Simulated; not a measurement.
# Si2Pt2Gd, PBE +U: a self-consistent calculation at fixed positions

Program: an electronic-structure code (development build), plane waves with its own PAW datasets. The cell is a known structure type with other elements put in, then strained and with its atoms displaced. It was generated, and needn't be a real material.

## Input

Lengths are in Å, energies in eV and positions fractional. Keys for the starting density, mixing and convergence are left out.

```yaml
crystal:
  lattice:
    - [-0.005681, 4.055271, -0.027585]
    - [3.97773, -0.005681, -0.027967]
    - [2.022099, 2.060377, -5.123767]
  atoms:
    - { symbol: Si, position: [0.387051, 0.371011, 0.244328] }
    - { symbol: Si, position: [0.535871, 0.552692, 0.872056] }
    - { symbol: Pt, position: [0.743548, 0.260349, 0.457808] }
    - { symbol: Pt, position: [0.178813, 0.810103, 0.504323] }
    - { symbol: Gd, position: [0.007835, 0.990112, 0.02785] }
kpoints:
  mp_grid: { grid: [5, 5, 4], shift: [0.0, 0.5, 0.0] }
magnetization:
  spin_polarized: false
scf:
  occupations: { method: fermi_dirac }
hamiltonian:
  pseudopotentials: { kind: paw }
  xc: pbe
  hubbard:
    projectors: all-electron-ortho-atomic
    sites: [{ species: Gd, l: f, u_eff: 2.66 }]
basis:
  ecutwfc: 420
```

## Result

- Free energy: -35643.1517 eV per cell, -7128.6303 eV per atom (its zero depends on the PAW datasets)
- Energy extrapolated to zero smearing: -35643.0898 eV per cell
- Valence electrons: 62
- k-points at the start of the run: 51
- Spin: not polarised

Electrons near each atom are the smooth valence density's integral over a sphere (radii in Å: Si 1.40, Pt 1.40, Gd 1.40). The spheres may overlap, only waves up to 11 Å⁻¹ are summed, and the values aren't ionic charges.

| Atom | Electrons |
|---|---|
| Si 1 | 4.93 |
| Si 2 | 3.86 |
| Pt 3 | 17.33 |
| Pt 4 | 17.29 |
| Gd 5 | 16.04 |

Eigenvalues of the Hubbard occupation matrices (for one spin):

- Gd 5 4f: 0.01 0.01 0.01 0.92 0.93 0.96 0.97

Long-wave Fourier components of the smooth valence density, as its integral over the cell times exp(-iG·r), in electrons:

| h k l | d, Å | Re | Im |
|---|---|---|---|
| 0 0 1 | 5.095 | -13.1 | -6.84 |
| 1 0 1 | 3.786 | 8.05 | -3.00 |
| 1 0 0 | 3.750 | 14.3 | -0.15 |
| 0 1 1 | 3.723 | 1.72 | -0.25 |
| 0 1 0 | 3.688 | 13.3 | -0.83 |
| 1 -1 0 | 2.844 | -5.32 | -9.86 |
| 1 1 1 | 2.835 | -8.52 | -4.26 |
| 1 0 2 | 2.622 | 7.28 | -4.56 |
| 0 1 2 | 2.601 | 17.1 | -2.50 |
| 1 0 -1 | 2.586 | 2.72 | 0.33 |
| 0 1 -1 | 2.565 | 8.72 | 2.23 |
| 0 0 2 | 2.548 | 24.9 | 1.61 |
| 1 1 2 | 2.499 | 25.3 | 1.41 |
| 1 -1 -1 | 2.484 | 23.8 | 6.06 |

This state isn't known to be the ground state.
